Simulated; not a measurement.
# Cu2Bi2Ba2, PBE with spin-orbit coupling: a self-consistent calculation at fixed positions

Program: an electronic-structure code (development build), plane waves with its own PAW datasets. The cell is strained, with displaced atoms. It was generated, and needn't be a real material.

## Input

Lengths are in Å, energies in eV and positions fractional. Keys for the starting density, mixing and convergence are left out.

```yaml
crystal:
  lattice:
    - [4.734475, 0.025918, 0.028747]
    - [-2.344792, 4.166534, -0.042822]
    - [0.057409, -0.065601, 9.616946]
  atoms:
    - { symbol: Cu, position: [0.312715, 0.655649, 0.745506], spin: 1, spin_axis: [0.00597, -0.00682, 0.99996] }
    - { symbol: Cu, position: [0.70208, 0.356588, 0.249714], spin: 1, spin_axis: [0.00597, -0.00682, 0.99996] }
    - { symbol: Bi, position: [0.383676, 0.72303, 0.22331] }
    - { symbol: Bi, position: [0.715494, 0.3258, 0.75123] }
    - { symbol: Ba, position: [0.990641, 0.986332, 0.001526] }
    - { symbol: Ba, position: [0.988707, 0.994401, 0.496427] }
kpoints:
  mp_grid: { grid: [4, 4, 2], shift: [0.5, 0.0, 0.0] }
magnetization:
  noncollinear: true
  spin_orbit: true
scf:
  occupations: { method: fermi_dirac }
hamiltonian:
  pseudopotentials: { kind: paw_fr }
  xc: pbe
basis:
  ecutwfc: 420
```

## Result

- Free energy: -50039.3934 eV per cell, -8339.8989 eV per atom (its zero depends on the PAW datasets)
- Energy extrapolated to zero smearing: -50039.3793 eV per cell
- Valence electrons: 88
- k-points at the start of the run: 32
- Spin: spinor wavefunctions, with every site's spin moment under 0.01 μB

Electrons near each atom are the smooth valence density's integral over a sphere (radii in Å: Cu 1.40, Bi 1.40, Ba 1.40). The spheres may overlap, only waves up to 11 Å⁻¹ are summed, and the values aren't ionic charges.

| Atom | Electrons |
|---|---|
| Cu 1 | 18.40 |
| Cu 2 | 18.34 |
| Bi 3 | 13.02 |
| Bi 4 | 13.04 |
| Ba 5 | 7.39 |
| Ba 6 | 7.36 |

Long-wave Fourier components of the smooth valence density, as the integral over the cell of the density times exp(-iG·r), in electrons:

| h k l | d, Å | Re | Im |
|---|---|---|---|
| 0 0 1 | 9.616 | 1.98 | -0.09 |
| 0 0 2 | 4.808 | -43.9 | -4.47 |
| 0 1 0 | 4.179 | -15.2 | 2.45 |
| 1 0 0 | 4.139 | -10.5 | 4.50 |
| 1 -1 0 | 4.100 | -21.2 | 2.37 |
| 0 1 -1 | 3.852 | 7.09 | 3.54 |
| 0 1 1 | 3.814 | -7.32 | -0.64 |
| 1 0 1 | 3.807 | 12.7 | 2.95 |
| 1 0 -1 | 3.796 | -14.9 | -4.24 |
| 1 -1 1 | 3.795 | -12.6 | -1.70 |
| 1 -1 -1 | 3.748 | 11.2 | 2.97 |
| 0 0 3 | 3.205 | -3.01 | -1.34 |
| 0 1 -2 | 3.176 | 26.8 | -1.57 |
| 1 -1 2 | 3.147 | 37.6 | 0.54 |

This state isn't known to be the ground state.
